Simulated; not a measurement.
# Cl6K2Mn, r2SCAN0: a self-consistent calculation at fixed positions

Program: an electronic-structure code (development build), plane waves with its own PAW datasets. The cell matches entry 4344121 of the Crystallography Open Database, at 0.992 times its volume per atom.

## Input

Lengths are in Å, energies in eV and positions fractional. Keys for the starting density, mixing and convergence are left out.

```yaml
crystal:
  lattice:
    - [0.0, 4.80857, 4.80857]
    - [4.80857, 0.0, 4.80857]
    - [4.80857, 4.80857, 0.0]
  atoms:
    - { symbol: Cl, position: [0.764, 0.236, 0.236] }
    - { symbol: Cl, position: [0.236, 0.764, 0.236] }
    - { symbol: Cl, position: [0.236, 0.764, 0.764] }
    - { symbol: Cl, position: [0.764, 0.236, 0.764] }
    - { symbol: Cl, position: [0.236, 0.236, 0.764] }
    - { symbol: Cl, position: [0.764, 0.764, 0.236] }
    - { symbol: K, position: [0.25, 0.25, 0.25] }
    - { symbol: K, position: [0.75, 0.75, 0.75] }
    - { symbol: Mn, position: [0.0, 0.0, 0.0] }
kpoints:
  mp_grid: { grid: [2, 2, 2], shift: [0, 0, 0] }
magnetization:
  spin_polarized: false
scf:
  occupations: { method: methfessel_paxton, width: 0.0129 }
hamiltonian:
  pseudopotentials: { kind: paw }
  xc: r2scan0
basis:
  ecutwfc: 500
```

## Result

The hybrid ran on the mesh above. Its free energy and density were then corrected to a 3×3×3 mesh, by adding the change that an r2SCAN run showed between the two meshes.

- Free energy: -13496.5995 eV per cell, -1499.6222 eV per atom (its zero depends on the PAW datasets)
- Valence electrons: 75
- k-points at the start of the run: 3
- Spin: not polarised

Electrons near each atom are the smooth valence density's integral over a sphere (radii in Å: Cl 1.28, K 1.40, Mn 1.40). The spheres may overlap, only waves up to 11 Å⁻¹ are summed, and the values aren't ionic charges.

| Atom | Electrons |
|---|---|
| Cl 1 | 6.23 |
| Cl 2 | 6.23 |
| Cl 3 | 6.23 |
| Cl 4 | 6.23 |
| Cl 5 | 6.23 |
| Cl 6 | 6.23 |
| K 7 | 7.79 |
| K 8 | 7.79 |
| Mn 9 | 14.81 |

Long-wave Fourier components of the smooth valence density, as its integral over the cell times exp(-iG·r), in electrons:

| h k l | d, Å | Re | Im |
|---|---|---|---|
| 0 0 1 | 5.553 | 16.1 | 0.00 |
| 0 1 0 | 5.553 | 16.1 | 0.00 |
| 1 0 0 | 5.553 | 16.1 | 0.00 |
| 1 1 1 | 5.553 | 16.1 | 0.00 |
| 0 1 1 | 4.809 | 9.86 | 0.00 |
| 1 0 1 | 4.809 | 9.86 | 0.00 |
| 1 1 0 | 4.809 | 9.86 | 0.00 |
| 0 1 -1 | 3.400 | 14.1 | 0.00 |
| 1 0 -1 | 3.400 | 14.1 | 0.00 |
| 1 1 2 | 3.400 | 14.1 | 0.00 |
| 1 2 1 | 3.400 | 14.1 | 0.00 |
| 1 -1 0 | 3.400 | 14.1 | 0.00 |
| 2 1 1 | 3.400 | 14.1 | 0.00 |
| 0 1 2 | 2.900 | 9.42 | 0.00 |

This state isn't known to be the ground state.
